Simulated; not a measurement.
# I6Cs2Te, PBE: a self-consistent calculation at fixed positions

Program: an electronic-structure code (development build), plane waves with its own PAW datasets. The cell is strained, with displaced atoms. It was generated, and needn't be a real material.

## Input

Lengths are in Å, energies in eV and positions fractional. Keys for the starting density, mixing and convergence are left out.

```yaml
crystal:
  lattice:
    - [-0.00877, 5.885262, 5.904874]
    - [5.895199, 0.007061, 5.889042]
    - [5.921644, 5.895877, -0.019385]
  atoms:
    - { symbol: I, position: [0.707113, 0.256436, 0.28384] }
    - { symbol: I, position: [0.263366, 0.730733, 0.277573] }
    - { symbol: I, position: [0.219264, 0.742532, 0.779556] }
    - { symbol: I, position: [0.764165, 0.312067, 0.731288] }
    - { symbol: I, position: [0.241085, 0.234093, 0.752021] }
    - { symbol: I, position: [0.773975, 0.732623, 0.254741] }
    - { symbol: Cs, position: [0.25751, 0.221897, 0.264818] }
    - { symbol: Cs, position: [0.709859, 0.777042, 0.751393] }
    - { symbol: Te, position: [0.983988, 0.978288, 0.0525] }
kpoints:
  mp_grid: { grid: [3, 3, 3], shift: [0.5, 0.0, 0.0] }
magnetization:
  spin_polarized: false
scf:
  occupations: { method: fermi_dirac }
  lower_state_search: "off"
hamiltonian:
  pseudopotentials: { kind: paw }
  xc: pbe
basis:
  ecutwfc: 420
```

## Result

- Free energy: -63405.7331 eV per cell, -7045.0815 eV per atom (its zero depends on the PAW datasets)
- Energy extrapolated to zero smearing: -63405.7295 eV per cell
- Valence electrons: 136
- k-points at the start of the run: 14
- Spin: not polarised

Electrons near each atom are the smooth valence density's integral over a sphere (radii in Å: I 1.40, Cs 1.40, Te 1.40). The spheres may overlap, only waves up to 11 Å⁻¹ are summed, and the values aren't ionic charges.

| Atom | Electrons |
|---|---|
| I 1 | 15.05 |
| I 2 | 15.04 |
| I 3 | 15.05 |
| I 4 | 15.04 |
| I 5 | 15.08 |
| I 6 | 15.11 |
| Cs 7 | 6.67 |
| Cs 8 | 6.68 |
| Te 9 | 13.83 |

Long-wave Fourier components of the smooth valence density, as the integral over the cell of the density times exp(-iG·r), in electrons:

| h k l | d, Å | Re | Im |
|---|---|---|---|
| 0 0 1 | 6.837 | 7.61 | -4.04 |
| 1 0 0 | 6.821 | 13.9 | 0.72 |
| 1 1 1 | 6.807 | 20.2 | -2.06 |
| 0 1 0 | 6.796 | 7.18 | 2.73 |
| 0 1 1 | 5.913 | 29.5 | 1.45 |
| 1 1 0 | 5.907 | 27.2 | 0.70 |
| 1 0 1 | 5.887 | 29.8 | -1.47 |
| 1 0 -1 | 4.191 | -3.30 | -5.12 |
| 1 1 2 | 4.178 | -4.12 | 6.74 |
| 0 1 -1 | 4.171 | -3.99 | 10.2 |
| 2 1 1 | 4.168 | -3.24 | 16.9 |
| 1 2 1 | 4.166 | -7.36 | -12.3 |
| 1 -1 0 | 4.166 | -3.73 | -10.3 |
| 0 1 2 | 3.573 | 8.85 | -5.62 |

This state isn't known to be the ground state.
